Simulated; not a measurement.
# NdPd3, r2SCAN: a self-consistent calculation at fixed positions

Program: an electronic-structure code (development build), plane waves with its own PAW datasets. The cell matches entry 1539751 of the Crystallography Open Database, at 0.976 times its volume per atom.

## Input

Lengths are in Å, energies in eV and positions fractional. Keys for the starting density, mixing and convergence are left out.

```yaml
crystal:
  lattice:
    - [4.09225397, 0.0, 0.0]
    - [0.0, 4.09225397, 0.0]
    - [0.0, 0.0, 4.09225397]
  atoms:
    - { symbol: Nd, position: [0.0, 0.0, 0.0] }
    - { symbol: Pd, position: [0.0, 0.5, 0.5] }
    - { symbol: Pd, position: [0.5, 0.0, 0.5] }
    - { symbol: Pd, position: [0.5, 0.5, 0.0] }
kpoints:
  mp_grid: { grid: [5, 5, 5], shift: [0.0, 0.0, 0.0] }
magnetization:
  spin_polarized: true
scf:
  occupations: { method: fermi_dirac, width: 0.0306 }
hamiltonian:
  pseudopotentials: { kind: paw }
  xc: r2scan
basis:
  ecutwfc: 500
```

## Result

- Free energy: -28305.7490 eV per cell, -7076.4373 eV per atom (its zero depends on the PAW datasets)
- Energy extrapolated to zero smearing: -28305.7468 eV per cell
- Valence electrons: 68
- k-points at the start of the run: 63 (the crystal's symmetry wasn't imposed)
- Spin: collinear
- Total spin moment of the cell: about 3.0 μB

Electrons near each atom are the smooth valence density's integral over a sphere (radii in Å: Nd 1.40, Pd 1.40). The spheres may overlap, only waves up to 11 Å⁻¹ are summed, and the values aren't ionic charges. The spin moments are the program's own, from other spheres that don't overlap.

| Atom | Electrons | Spin moment, μB |
|---|---|---|
| Nd 1 | 11.74 | 3.01 |
| Pd 2 | 17.42 | -0.03 |
| Pd 3 | 17.42 | -0.03 |
| Pd 4 | 17.42 | -0.03 |

Long-wave Fourier components of the smooth valence density, as its integral over the cell times exp(-iG·r), in electrons:

| h k l | d, Å | Re | Im |
|---|---|---|---|
| 0 0 1 | 4.092 | -5.22 | 0.00 |
| 0 1 0 | 4.092 | -5.22 | 0.00 |
| 1 0 0 | 4.092 | -5.22 | 0.00 |
| 0 1 1 | 2.894 | -5.10 | 0.00 |
| 0 1 -1 | 2.894 | -5.09 | 0.00 |
| 1 0 1 | 2.894 | -5.10 | 0.00 |
| 1 0 -1 | 2.894 | -5.10 | 0.00 |
| 1 1 0 | 2.894 | -5.10 | 0.00 |
| 1 -1 0 | 2.894 | -5.10 | 0.00 |
| 1 1 1 | 2.363 | 32.3 | 0.00 |
| 1 1 -1 | 2.363 | 32.3 | 0.00 |
| 1 -1 1 | 2.363 | 32.3 | 0.00 |
| 1 -1 -1 | 2.363 | 32.3 | 0.00 |
| 0 0 2 | 2.046 | 26.3 | 0.00 |

This state isn't known to be the ground state. An open f shell has many self-consistent states, and a run often ends in a higher one.
